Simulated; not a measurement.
# Ge2Cl5Rb2, PBE: a self-consistent calculation at fixed positions

Program: an electronic-structure code (development build), plane waves with its own PAW datasets. The cell is a crystal's, with a point defect. It was generated, and needn't be a real material.

## Input

Lengths are in Å, energies in eV and positions fractional. Keys for the starting density, mixing and convergence are left out.

```yaml
crystal:
  lattice:
    - [7.977308, -0.135045, -8.4e-05]
    - [-0.117344, 7.10312, -0.017651]
    - [-1.629624, 0.013432, 5.607887]
  atoms:
    - { symbol: Ge, position: [0.125536, 0.238404, 0.051337] }
    - { symbol: Ge, position: [0.866256, 0.751017, 0.930865] }
    - { symbol: Cl, position: [0.096472, 0.24574, 0.684317] }
    - { symbol: Cl, position: [0.878933, 0.745213, 0.293877] }
    - { symbol: Cl, position: [0.317091, 0.000678, 0.183512] }
    - { symbol: Cl, position: [0.681571, 0.014198, 0.801429] }
    - { symbol: Cl, position: [0.341249, 0.495293, 0.193042] }
    - { symbol: Rb, position: [0.716613, 0.25023, 0.325199] }
    - { symbol: Rb, position: [0.29025, 0.743211, 0.684976] }
kpoints:
  mp_grid: { grid: [3, 3, 3], shift: [0.0, 0.5, 0.5] }
magnetization:
  spin_polarized: false
scf:
  occupations: { method: gaussian, width: 0.0198 }
  lower_state_search: "off"
hamiltonian:
  pseudopotentials: { kind: paw }
  xc: pbe
basis:
  ecutwfc: 420
```

## Result

- Free energy: -20531.7250 eV per cell, -2281.3028 eV per atom (its zero depends on the PAW datasets)
- Energy extrapolated to zero smearing: -20531.7235 eV per cell
- Valence electrons: 81
- k-points at the start of the run: 14
- Spin: not polarised

Electrons near each atom are the smooth valence density's integral over a sphere (radii in Å: Ge 1.40, Cl 1.28, Rb 1.40). The spheres may overlap, only waves up to 11 Å⁻¹ are summed, and the values aren't ionic charges.

| Atom | Electrons |
|---|---|
| Ge 1 | 12.99 |
| Ge 2 | 12.90 |
| Cl 3 | 6.33 |
| Cl 4 | 6.31 |
| Cl 5 | 6.23 |
| Cl 6 | 6.21 |
| Cl 7 | 6.21 |
| Rb 8 | 7.44 |
| Rb 9 | 7.43 |

Long-wave Fourier components of the smooth valence density, as its integral over the cell times exp(-iG·r), in electrons:

| h k l | d, Å | Re | Im |
|---|---|---|---|
| 1 0 0 | 7.657 | 15.3 | -4.01 |
| 0 1 0 | 7.100 | 6.91 | -0.65 |
| 0 0 1 | 5.608 | 19.2 | -4.04 |
| 1 -1 0 | 5.295 | 10.4 | 5.12 |
| 1 0 -1 | 5.281 | 13.2 | -5.72 |
| 1 1 0 | 5.122 | -12.1 | 3.27 |
| 0 1 -1 | 4.412 | 12.3 | -4.39 |
| 0 1 1 | 4.390 | -6.56 | 5.23 |
| 1 -1 -1 | 4.275 | 26.6 | 3.29 |
| 1 1 -1 | 4.201 | -16.5 | 2.87 |
| 1 0 1 | 4.021 | 7.77 | 1.16 |
| 2 0 0 | 3.829 | -16.9 | 4.86 |
| 2 0 -1 | 3.675 | -6.56 | -0.75 |
| 0 2 0 | 3.550 | -26.5 | -2.90 |

This state isn't known to be the ground state.
